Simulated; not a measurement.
# RbF3V, PBE with spin-orbit coupling: a self-consistent calculation at fixed positions

Program: an electronic-structure code (development build), plane waves with its own PAW datasets. The cell is strained, with displaced atoms. It was generated, and needn't be a real material.

## Input

Lengths are in Å, energies in eV and positions fractional. Keys for the starting density, mixing and convergence are left out.

```yaml
crystal:
  lattice:
    - [4.219408, -0.025673, -0.036221]
    - [-0.025673, 4.216805, -0.045494]
    - [-0.036221, -0.045494, 4.217777]
  atoms:
    - { symbol: Rb, position: [0.970147, 0.027911, 0.041649] }
    - { symbol: F, position: [0.519296, 0.511784, 0.007121] }
    - { symbol: F, position: [0.007082, 0.484391, 0.47851] }
    - { symbol: F, position: [0.533497, 0.972159, 0.480161] }
    - { symbol: V, position: [0.483494, 0.523864, 0.494784], spin: 2, spin_axis: [0.99994, -0.00608, -0.00858] }
kpoints:
  mp_grid: { grid: [4, 4, 4], shift: [0.0, 0.5, 0.5] }
magnetization:
  noncollinear: true
  spin_orbit: true
scf:
  occupations: { method: fermi_dirac, width: 0.015 }
hamiltonian:
  pseudopotentials: { kind: paw_fr }
  xc: pbe
basis:
  ecutwfc: 420
```

## Result

- Free energy: -8609.7972 eV per cell, -1721.9594 eV per atom (its zero depends on the PAW datasets)
- Energy extrapolated to zero smearing: -8609.7972 eV per cell
- Valence electrons: 43
- k-points at the start of the run: 64
- Spin: spinor wavefunctions
- Total spin moment of the cell: about (3.0, 0.0, 0.0) μB

Electrons near each atom are the smooth valence density's integral over a sphere (radii in Å: Rb 1.40, F 0.96, V 1.40). The spheres may overlap, only waves up to 11 Å⁻¹ are summed, and the values aren't ionic charges. The spin moments are the program's own, under a smooth weight round each atom that overlaps its neighbours', so an atom can show some of a neighbour's spin and they needn't add up to the total.

| Atom | Electrons | Spin moment (x, y, z), μB |
|---|---|---|
| Rb 1 | 7.50 | 0.01, 0.00, 0.00 |
| F 2 | 6.72 | 0.19, 0.00, 0.00 |
| F 3 | 6.73 | 0.20, 0.00, 0.00 |
| F 4 | 6.75 | 0.24, 0.00, 0.00 |
| V 5 | 12.34 | 2.40, -0.01, -0.02 |

Long-wave Fourier components of the smooth valence density, as its integral over the cell times exp(-iG·r), in electrons:

| h k l | d, Å | Re | Im |
|---|---|---|---|
| 1 0 0 | 4.219 | -10.3 | 1.84 |
| 0 0 1 | 4.217 | -10.5 | -3.76 |
| 0 1 0 | 4.216 | -10.5 | 1.43 |
| 0 1 -1 | 3.014 | 6.94 | -1.51 |
| 1 0 -1 | 3.009 | 6.44 | 2.01 |
| 1 -1 0 | 3.001 | 6.95 | 6.22 |
| 1 1 0 | 2.964 | 6.86 | -1.50 |
| 1 0 1 | 2.957 | 6.92 | 0.78 |
| 0 1 1 | 2.949 | 6.61 | -2.41 |
| 1 1 -1 | 2.457 | 10.1 | -0.50 |
| 1 -1 1 | 2.449 | 10.4 | -3.50 |
| 1 -1 -1 | 2.441 | 9.11 | -3.55 |
| 1 1 1 | 2.394 | 9.72 | -0.43 |
| 2 0 0 | 2.109 | 20.2 | -1.06 |

This state isn't known to be the ground state.
